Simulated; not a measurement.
# Ba2Pd4S4, ωPBEh: a self-consistent calculation at fixed positions

Program: an electronic-structure code (development build), plane waves with its own PAW datasets. The cell is a known structure type with other elements put in, at an estimated volume. It was generated, and needn't be a real material.

## Input

Lengths are in Å, energies in eV and positions fractional. Keys for the starting density, mixing and convergence are left out.

```yaml
crystal:
  lattice:
    - [0.0, 6.208188, 0.0]
    - [6.208188, 0.0, 0.0]
    - [3.104094, 3.104094, -6.211958]
  atoms:
    - { symbol: Ba, position: [0.375, 0.625, 0.75] }
    - { symbol: Ba, position: [0.625, 0.375, 0.25] }
    - { symbol: Pd, position: [0.0, 0.5, 0.5] }
    - { symbol: Pd, position: [0.5, 0.0, 0.0] }
    - { symbol: Pd, position: [0.0, 0.0, 0.5] }
    - { symbol: Pd, position: [0.0, 0.0, 0.0] }
    - { symbol: S, position: [0.1303, 0.3803, 0.2394] }
    - { symbol: S, position: [0.3803, 0.1303, 0.7394] }
    - { symbol: S, position: [0.8697, 0.6197, 0.7606] }
    - { symbol: S, position: [0.6197, 0.8697, 0.2606] }
kpoints:
  mp_grid: { grid: [2, 2, 2], shift: [0, 0, 0] }
magnetization:
  spin_polarized: false
scf:
  occupations: { method: fermi_dirac, width: 0.1096 }
hamiltonian:
  pseudopotentials: { kind: paw }
  xc: wpbeh
basis:
  ecutwfc: 420
```

## Result

The hybrid ran on the mesh above. Its free energy and density were then corrected to a 3×3×3 mesh, by adding the change that a PBE run showed between the two meshes.

- Free energy: -43413.2695 eV per cell, -4341.3269 eV per atom (its zero depends on the PAW datasets)
- Valence electrons: 116
- k-points at the start of the run: 4
- Spin: not polarised

Electrons near each atom are the smooth valence density's integral over a sphere (radii in Å: Ba 1.40, Pd 1.40, S 1.32). The spheres may overlap, only waves up to 11 Å⁻¹ are summed, and the values aren't ionic charges.

| Atom | Electrons |
|---|---|
| Ba 1 | 7.37 |
| Ba 2 | 7.37 |
| Pd 3 | 17.34 |
| Pd 4 | 17.34 |
| Pd 5 | 17.34 |
| Pd 6 | 17.34 |
| S 7 | 5.59 |
| S 8 | 5.59 |
| S 9 | 5.59 |
| S 10 | 5.59 |

Long-wave Fourier components of the smooth valence density, as its integral over the cell times exp(-iG·r), in electrons:

| h k l | d, Å | Re | Im |
|---|---|---|---|
| 0 1 0 | 5.553 | 21.1 | 0.00 |
| 0 1 1 | 5.553 | 21.1 | 0.00 |
| 1 0 0 | 5.553 | 21.1 | 0.00 |
| 1 0 1 | 5.553 | -21.1 | 0.00 |
| 1 1 0 | 3.585 | -4.55 | 0.00 |
| 1 1 2 | 3.585 | 4.55 | 0.00 |
| 1 -1 1 | 3.585 | 4.55 | 0.00 |
| 1 -1 -1 | 3.585 | -4.55 | 0.00 |
| 0 1 2 | 3.445 | 30.7 | 0.00 |
| 0 1 -1 | 3.445 | 30.7 | 0.00 |
| 1 0 2 | 3.445 | 30.7 | 0.00 |
| 1 0 -1 | 3.445 | -30.7 | 0.00 |
| 0 0 2 | 3.106 | 29.3 | 0.00 |
| 0 2 1 | 3.104 | 18.4 | 0.00 |

This state isn't known to be the ground state.
